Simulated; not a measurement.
# C2Au2Hg2, PBE: a self-consistent calculation at fixed positions

Program: an electronic-structure code (development build), plane waves with its own PAW datasets. The cell is a known structure type with other elements put in, then strained and with its atoms displaced. It was generated, and needn't be a real material.

## Input

Lengths are in Å, energies in eV and positions fractional. Keys for the starting density, mixing and convergence are left out.

```yaml
crystal:
  lattice:
    - [4.233206, -0.002121, -0.058708]
    - [-2.11844, 3.432584, 0.037273]
    - [-0.108841, 0.016952, 7.653266]
  atoms:
    - { symbol: C, position: [0.363039, 0.663852, 0.746238] }
    - { symbol: C, position: [0.676541, 0.315457, 0.251898] }
    - { symbol: Au, position: [0.33503, 0.677213, 0.264889] }
    - { symbol: Au, position: [0.616143, 0.301551, 0.751782] }
    - { symbol: Hg, position: [0.017963, 0.984463, 0.989952] }
    - { symbol: Hg, position: [0.01952, 0.021655, 0.498924] }
kpoints:
  mp_grid: { grid: [5, 5, 3], shift: [0.5, 0.0, 0.0] }
magnetization:
  spin_polarized: false
scf:
  occupations: { method: fermi_dirac }
  lower_state_search: "off"
hamiltonian:
  pseudopotentials: { kind: paw }
  xc: pbe
basis:
  ecutwfc: 420
```

## Result

- Free energy: -54417.7168 eV per cell, -9069.6195 eV per atom (its zero depends on the PAW datasets)
- Energy extrapolated to zero smearing: -54417.6481 eV per cell
- Valence electrons: 86
- k-points at the start of the run: 38
- Spin: not polarised

Electrons near each atom are the smooth valence density's integral over a sphere (radii in Å: C 1.06, Au 1.40, Hg 1.40). The spheres may overlap, only waves up to 11 Å⁻¹ are summed, and the values aren't ionic charges.

| Atom | Electrons |
|---|---|
| C 1 | 3.26 |
| C 2 | 3.22 |
| Au 3 | 17.79 |
| Au 4 | 17.85 |
| Hg 5 | 18.45 |
| Hg 6 | 18.47 |

Long-wave Fourier components of the smooth valence density, as its integral over the cell times exp(-iG·r), in electrons:

| h k l | d, Å | Re | Im |
|---|---|---|---|
| 0 0 1 | 7.651 | -1.60 | 1.11 |
| 0 0 2 | 3.825 | -3.72 | 4.89 |
| 1 -1 0 | 3.604 | 13.0 | -3.41 |
| 1 0 0 | 3.601 | 8.54 | -5.61 |
| 0 1 0 | 3.432 | 15.2 | -1.32 |
| 1 -1 -1 | 3.294 | -17.7 | -7.54 |
| 1 0 -1 | 3.285 | 15.5 | 3.99 |
| 1 0 1 | 3.231 | -14.3 | -1.44 |
| 1 -1 1 | 3.228 | 18.1 | -0.71 |
| 0 1 1 | 3.136 | 18.7 | 3.77 |
| 0 1 -1 | 3.126 | -17.5 | -0.08 |
| 1 -1 -2 | 2.658 | 34.4 | -1.88 |
| 1 0 -2 | 2.651 | 35.3 | -1.42 |
| 1 0 2 | 2.594 | 37.6 | -0.53 |

This state isn't known to be the ground state.
